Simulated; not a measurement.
# Ba2Mg2F8, r2SCAN: a self-consistent calculation at fixed positions

Program: an electronic-structure code (development build), plane waves with its own PAW datasets. The cell is disordered. It was generated, and needn't be a real material.

## Input

Lengths are in Å, energies in eV and positions fractional. Keys for the starting density, mixing and convergence are left out.

```yaml
crystal:
  lattice:
    - [6.21599, -1.079094, 0.2345]
    - [0.20491, 5.084376, 0.882947]
    - [0.779091, -1.662698, 5.575619]
  atoms:
    - { symbol: Ba, position: [0.336377, 0.415444, 0.179642] }
    - { symbol: Ba, position: [0.942227, 0.297596, 0.753056] }
    - { symbol: Mg, position: [0.454186, 0.162124, 0.624809] }
    - { symbol: Mg, position: [0.90788, 0.743046, 0.405918] }
    - { symbol: F, position: [0.384884, 0.662115, 0.776679] }
    - { symbol: F, position: [0.644341, 0.833016, 0.227249] }
    - { symbol: F, position: [0.181687, 0.836751, 0.605354] }
    - { symbol: F, position: [0.509082, 0.967357, 0.932178] }
    - { symbol: F, position: [0.890157, 0.328607, 0.232738] }
    - { symbol: F, position: [0.92164, 0.010909, 0.124256] }
    - { symbol: F, position: [0.661343, 0.660445, 0.738125] }
    - { symbol: F, position: [0.185431, 0.954757, 0.889014] }
kpoints:
  mp_grid: { grid: [3, 4, 3], shift: [0.0, 0.0, 0.5] }
magnetization:
  spin_polarized: false
scf:
  occupations: { method: fermi_dirac }
  lower_state_search: "off"
hamiltonian:
  pseudopotentials: { kind: paw }
  xc: r2scan
basis:
  ecutwfc: 500
```

## Result

- Free energy: -22256.0937 eV per cell, -1854.6745 eV per atom (its zero depends on the PAW datasets)
- Energy extrapolated to zero smearing: -22256.0072 eV per cell
- Valence electrons: 96
- k-points at the start of the run: 19
- Spin: not polarised

Electrons near each atom are the smooth valence density's integral over a sphere (radii in Å: Ba 1.40, Mg 1.40, F 0.96). The spheres may overlap, only waves up to 11 Å⁻¹ are summed, and the values aren't ionic charges.

| Atom | Electrons |
|---|---|
| Ba 1 | 7.32 |
| Ba 2 | 7.32 |
| Mg 3 | 8.71 |
| Mg 4 | 8.82 |
| F 5 | 6.70 |
| F 6 | 6.68 |
| F 7 | 6.72 |
| F 8 | 6.70 |
| F 9 | 6.73 |
| F 10 | 6.75 |
| F 11 | 6.72 |
| F 12 | 6.73 |

Long-wave Fourier components of the smooth valence density, as its integral over the cell times exp(-iG·r), in electrons:

| h k l | d, Å | Re | Im |
|---|---|---|---|
| 1 0 0 | 6.134 | -0.99 | 0.80 |
| 0 0 1 | 5.712 | 2.94 | 8.32 |
| 0 1 0 | 5.106 | 12.4 | 11.3 |
| 1 0 1 | 4.682 | 10.7 | -15.0 |
| 1 -1 0 | 4.137 | 1.78 | 0.14 |
| 0 1 -1 | 3.984 | 11.5 | -7.21 |
| 1 0 -1 | 3.811 | -18.3 | 12.6 |
| 1 1 0 | 3.741 | -2.29 | -6.50 |
| 1 -1 1 | 3.741 | 11.1 | 7.30 |
| 0 1 1 | 3.651 | 3.43 | -1.69 |
| 1 1 1 | 3.219 | 17.1 | -3.12 |
| 2 0 0 | 3.067 | 8.76 | 12.2 |
| 1 -1 -1 | 3.062 | -9.72 | 22.9 |
| 1 1 -1 | 3.047 | -7.37 | -14.8 |

This state isn't known to be the ground state.
